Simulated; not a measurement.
# Cs2Tb2H4, PBE +U: a self-consistent calculation at fixed positions

Program: an electronic-structure code (development build), plane waves with its own PAW datasets. The cell is a known structure type with other elements put in, at an estimated volume. It was generated, and needn't be a real material.

## Input

Lengths are in Å, energies in eV and positions fractional. Keys for the starting density, mixing and convergence are left out.

```yaml
crystal:
  lattice:
    - [3.70381975, 6.41519743, 0.0]
    - [-1.85190987, 3.20759872, 0.0]
    - [-1.85190987, 1.0691966, 7.2089393]
  atoms:
    - { symbol: Cs, position: [0.0, 0.0, 0.0] }
    - { symbol: Cs, position: [0.5, 0.0, 0.0] }
    - { symbol: Tb, position: [0.25, 0.0, 0.5], spin: 6.0 }
    - { symbol: Tb, position: [0.75, 0.0, 0.5], spin: 6.0 }
    - { symbol: H, position: [0.1168, 0.5328, 0.7008] }
    - { symbol: H, position: [0.6168, 0.5328, 0.7008] }
    - { symbol: H, position: [0.3832, 0.4672, 0.2992] }
    - { symbol: H, position: [0.8832, 0.4672, 0.2992] }
kpoints:
  mp_grid: { grid: [3, 6, 3], shift: [0.5, 0.0, 0.0] }
magnetization:
  spin_polarized: true
scf:
  occupations: { method: fermi_dirac }
hamiltonian:
  pseudopotentials: { kind: paw }
  xc: pbe
  hubbard: { projectors: atomic, sites: [{ species: Tb, l: f, u_eff: 3.73 }] }
basis:
  ecutwfc: 420
```

## Result

- Free energy: -31292.1684 eV per cell, -3911.5211 eV per atom (its zero depends on the PAW datasets)
- Energy extrapolated to zero smearing: -31292.0918 eV per cell
- Valence electrons: 60
- k-points at the start of the run: 28
- Spin: collinear
- Total spin moment of the cell: about 14.8 μB

Electrons near each atom are the smooth valence density's integral over a sphere (radii in Å: Cs 1.40, Tb 1.40, H 0.66). The spheres may overlap, only waves up to 11 Å⁻¹ are summed, and the values aren't ionic charges. The spin moments are the program's own, from other spheres that don't overlap.

| Atom | Electrons | Spin moment, μB |
|---|---|---|
| Cs 1 | 6.73 | 0.06 |
| Cs 2 | 6.73 | 0.06 |
| Tb 3 | 16.65 | 6.25 |
| Tb 4 | 16.65 | 6.25 |
| H 5 | 0.60 | 0.01 |
| H 6 | 0.60 | 0.01 |
| H 7 | 0.60 | 0.01 |
| H 8 | 0.60 | 0.01 |

Long-wave Fourier components of the smooth valence density, as its integral over the cell times exp(-iG·r), in electrons:

| h k l | d, Å | Re | Im |
|---|---|---|---|
| 0 0 1 | 7.209 | -20.9 | 0.00 |
| 0 0 2 | 3.604 | 31.2 | 0.00 |
| 2 0 0 | 3.173 | -16.9 | 0.00 |
| 0 1 1 | 3.173 | -16.9 | 0.00 |
| 2 1 0 | 3.173 | -16.9 | 0.00 |
| 2 0 -1 | 3.075 | 26.6 | 0.00 |
| 2 1 1 | 3.075 | 26.6 | 0.00 |
| 0 1 0 | 3.075 | 26.6 | 0.00 |
| 2 0 1 | 2.759 | 28.8 | 0.00 |
| 2 1 -1 | 2.759 | 28.8 | 0.00 |
| 0 1 2 | 2.759 | 28.9 | 0.00 |
| 2 0 -2 | 2.576 | -14.8 | 0.00 |
| 2 1 2 | 2.576 | -14.8 | 0.00 |
| 0 1 -1 | 2.576 | -14.8 | 0.00 |

This state isn't known to be the ground state. An open f shell has many self-consistent states, and a run often ends in a higher one.
